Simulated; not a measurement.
# Li3Cl, PBE: a self-consistent calculation at fixed positions

Program: an electronic-structure code (development build), plane waves with its own PAW datasets. The cell is a known structure type with other elements put in, at an estimated volume. It was generated, and needn't be a real material.

## Input

Lengths are in Å, energies in eV and positions fractional. Keys for the starting density, mixing and convergence are left out.

```yaml
crystal:
  lattice:
    - [3.780186, 0.0, 0.0]
    - [0.0, 3.780186, 0.0]
    - [0.0, 0.0, 3.780186]
  atoms:
    - { symbol: Li, position: [0.0, 0.5, 0.5] }
    - { symbol: Li, position: [0.5, 0.0, 0.5] }
    - { symbol: Li, position: [0.5, 0.5, 0.0] }
    - { symbol: Cl, position: [0.0, 0.0, 0.0] }
kpoints:
  mp_grid: { grid: [5, 5, 5], shift: [0.5, 0.5, 0.5] }
magnetization:
  spin_polarized: false
scf:
  occupations: { method: fermi_dirac, width: 0.0247 }
  lower_state_search: "off"
hamiltonian:
  pseudopotentials: { kind: paw }
  xc: pbe
basis:
  ecutwfc: 420
```

## Result

- Free energy: -1695.7373 eV per cell, -423.9343 eV per atom (its zero depends on the PAW datasets)
- Energy extrapolated to zero smearing: -1695.7373 eV per cell
- Valence electrons: 16
- k-points at the start of the run: 10
- Spin: not polarised

Electrons near each atom are the smooth valence density's integral over a sphere (radii in Å: Li 1.40, Cl 1.28). The spheres may overlap, only waves up to 11 Å⁻¹ are summed, and the values aren't ionic charges.

| Atom | Electrons |
|---|---|
| Li 1 | 2.81 |
| Li 2 | 2.81 |
| Li 3 | 2.81 |
| Cl 4 | 6.25 |

Long-wave Fourier components of the smooth valence density, as its integral over the cell times exp(-iG·r), in electrons:

| h k l | d, Å | Re | Im |
|---|---|---|---|
| 0 0 1 | 3.780 | 2.16 | 0.00 |
| 0 1 0 | 3.780 | 2.16 | 0.00 |
| 1 0 0 | 3.780 | 2.16 | 0.00 |
| 0 1 1 | 2.673 | 1.37 | 0.00 |
| 0 1 -1 | 2.673 | 1.37 | 0.00 |
| 1 0 1 | 2.673 | 1.37 | 0.00 |
| 1 0 -1 | 2.673 | 1.37 | 0.00 |
| 1 1 0 | 2.673 | 1.37 | 0.00 |
| 1 -1 0 | 2.673 | 1.37 | 0.00 |
| 1 1 1 | 2.183 | 6.46 | 0.00 |
| 1 1 -1 | 2.183 | 6.46 | 0.00 |
| 1 -1 1 | 2.183 | 6.46 | 0.00 |
| 1 -1 -1 | 2.183 | 6.46 | 0.00 |
| 0 0 2 | 1.890 | 5.44 | 0.00 |

This state isn't known to be the ground state.
